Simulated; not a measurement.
# Ga3Mg3Ce3, PBE +U: a self-consistent calculation at fixed positions

Program: an electronic-structure code (development build), plane waves with its own PAW datasets. The cell matches entry 4002634 of the Crystallography Open Database, at 1.044 times its volume per atom.

## Input

Lengths are in Å, energies in eV and positions fractional. Keys for the starting density, mixing and convergence are left out.

```yaml
crystal:
  lattice:
    - [7.63490996, 0.0, 0.0]
    - [-3.81745498, 6.61202272, 0.0]
    - [0.0, 0.0, 4.61320187]
  atoms:
    - { symbol: Ga, position: [0.0, 0.0, 0.0] }
    - { symbol: Ga, position: [0.3333, 0.6667, 0.5] }
    - { symbol: Ga, position: [0.6667, 0.3333, 0.5] }
    - { symbol: Mg, position: [0.7572, 0.0, 0.5] }
    - { symbol: Mg, position: [0.2428, 0.2428, 0.5] }
    - { symbol: Mg, position: [0.0, 0.7572, 0.5] }
    - { symbol: Ce, position: [0.4224, 0.0, 0.0], spin: 1.0 }
    - { symbol: Ce, position: [0.5776, 0.5776, 0.0], spin: -1.0 }
    - { symbol: Ce, position: [0.0, 0.4224, 0.0], spin: 1.0 }
kpoints:
  mp_grid: { grid: [3, 3, 4], shift: [0.0, 0.0, 0.5] }
magnetization:
  spin_polarized: true
scf:
  occupations: { method: fermi_dirac }
hamiltonian:
  pseudopotentials: { kind: paw }
  xc: pbe
  hubbard:
    projectors: all-electron-ortho-atomic
    sites: [{ species: Ce, l: f, u_eff: 4.03 }]
basis:
  ecutwfc: 420
```

## Result

- Free energy: -36849.4773 eV per cell, -4094.3864 eV per atom (its zero depends on the PAW datasets)
- Energy extrapolated to zero smearing: -36849.4241 eV per cell
- Valence electrons: 105
- k-points at the start of the run: 8
- Spin: collinear
- Total spin moment of the cell: about 1.0 μB

Electrons near each atom are the smooth valence density's integral over a sphere (radii in Å: Ga 1.40, Mg 1.40, Ce 1.40). The spheres may overlap, only waves up to 11 Å⁻¹ are summed, and the values aren't ionic charges. The spin moments are the program's own, from other spheres that don't overlap.

| Atom | Electrons | Spin moment, μB |
|---|---|---|
| Ga 1 | 11.97 | 0.00 |
| Ga 2 | 12.00 | 0.00 |
| Ga 3 | 12.00 | 0.00 |
| Mg 4 | 8.91 | 0.00 |
| Mg 5 | 8.91 | 0.00 |
| Mg 6 | 8.91 | 0.00 |
| Ce 7 | 9.29 | 1.01 |
| Ce 8 | 9.29 | -1.03 |
| Ce 9 | 9.29 | 1.01 |

Long-wave Fourier components of the smooth valence density, as its integral over the cell times exp(-iG·r), in electrons:

| h k l | d, Å | Re | Im |
|---|---|---|---|
| 1 -1 0 | 6.612 | 2.50 | 0.00 |
| 0 1 0 | 6.612 | 2.51 | 0.00 |
| 1 0 0 | 6.612 | 2.51 | 0.00 |
| 0 0 1 | 4.613 | -13.1 | 0.00 |
| 1 -2 0 | 3.817 | 16.1 | 3.69 |
| 2 -1 0 | 3.817 | 16.1 | -3.69 |
| 1 1 0 | 3.817 | 16.1 | 3.69 |
| 1 -1 1 | 3.783 | 7.10 | 0.00 |
| 1 -1 -1 | 3.783 | 7.10 | 0.00 |
| 0 1 1 | 3.783 | 7.09 | 0.00 |
| 0 1 -1 | 3.783 | 7.09 | 0.00 |
| 1 0 1 | 3.783 | 7.09 | 0.00 |
| 1 0 -1 | 3.783 | 7.09 | 0.00 |
| 2 -2 0 | 3.306 | 3.80 | 0.00 |

This state isn't known to be the ground state. An open f shell has many self-consistent states, and a run often ends in a higher one.
